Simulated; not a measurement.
# ReSe, LDA: a self-consistent calculation at fixed positions

Program: an electronic-structure code (development build), plane waves with its own PAW datasets. The cell is a known structure type with other elements put in, then strained and with its atoms displaced. It was generated, and needn't be a real material.

## Input

Lengths are in Å, energies in eV and positions fractional. Keys for the starting density, mixing and convergence are left out.

```yaml
crystal:
  lattice:
    - [0.051448, 3.133581, 3.194504]
    - [2.93363, 0.170524, 3.075428]
    - [3.015125, 3.095999, 0.089029]
  atoms:
    - { symbol: Re, position: [0.992828, 0.001643, 0.014342] }
    - { symbol: Se, position: [0.285923, 0.195426, 0.248162] }
kpoints:
  mp_grid: { grid: [5, 5, 5], shift: [0.0, 0.5, 0.0] }
magnetization:
  spin_polarized: false
scf:
  occupations: { method: fermi_dirac, width: 0.0165 }
  lower_state_search: "off"
hamiltonian:
  pseudopotentials: { kind: paw }
  xc: lda
basis:
  ecutwfc: 420
```

## Result

- Free energy: -15987.5372 eV per cell, -7993.7686 eV per atom (its zero depends on the PAW datasets)
- Energy extrapolated to zero smearing: -15987.5338 eV per cell
- Valence electrons: 31
- k-points at the start of the run: 63
- Spin: not polarised

Electrons near each atom are the smooth valence density's integral over a sphere (radii in Å: Re 1.40, Se 1.40). The spheres may overlap, only waves up to 11 Å⁻¹ are summed, and the values aren't ionic charges.

| Atom | Electrons |
|---|---|
| Re 1 | 13.30 |
| Se 2 | 15.06 |

Long-wave Fourier components of the smooth valence density, as its integral over the cell times exp(-iG·r), in electrons:

| h k l | d, Å | Re | Im |
|---|---|---|---|
| 1 1 1 | 3.605 | 8.11 | 11.4 |
| 1 0 0 | 3.522 | 6.82 | -11.1 |
| 0 0 1 | 3.473 | 9.48 | -12.6 |
| 0 1 0 | 3.346 | 12.9 | -10.9 |
| 1 1 0 | 3.085 | -2.48 | -0.97 |
| 1 0 1 | 3.022 | -2.34 | 1.94 |
| 0 1 1 | 2.946 | -2.00 | -4.50 |
| 2 1 1 | 2.236 | 14.1 | -0.89 |
| 1 1 2 | 2.159 | 13.5 | 0.40 |
| 1 0 -1 | 2.144 | 13.2 | -1.25 |
| 1 2 1 | 2.118 | 12.4 | 3.40 |
| 0 1 -1 | 2.089 | 12.7 | 3.04 |
| 1 -1 0 | 2.064 | 11.6 | -4.05 |
| 2 2 1 | 1.886 | 5.88 | -7.13 |

This state isn't known to be the ground state.
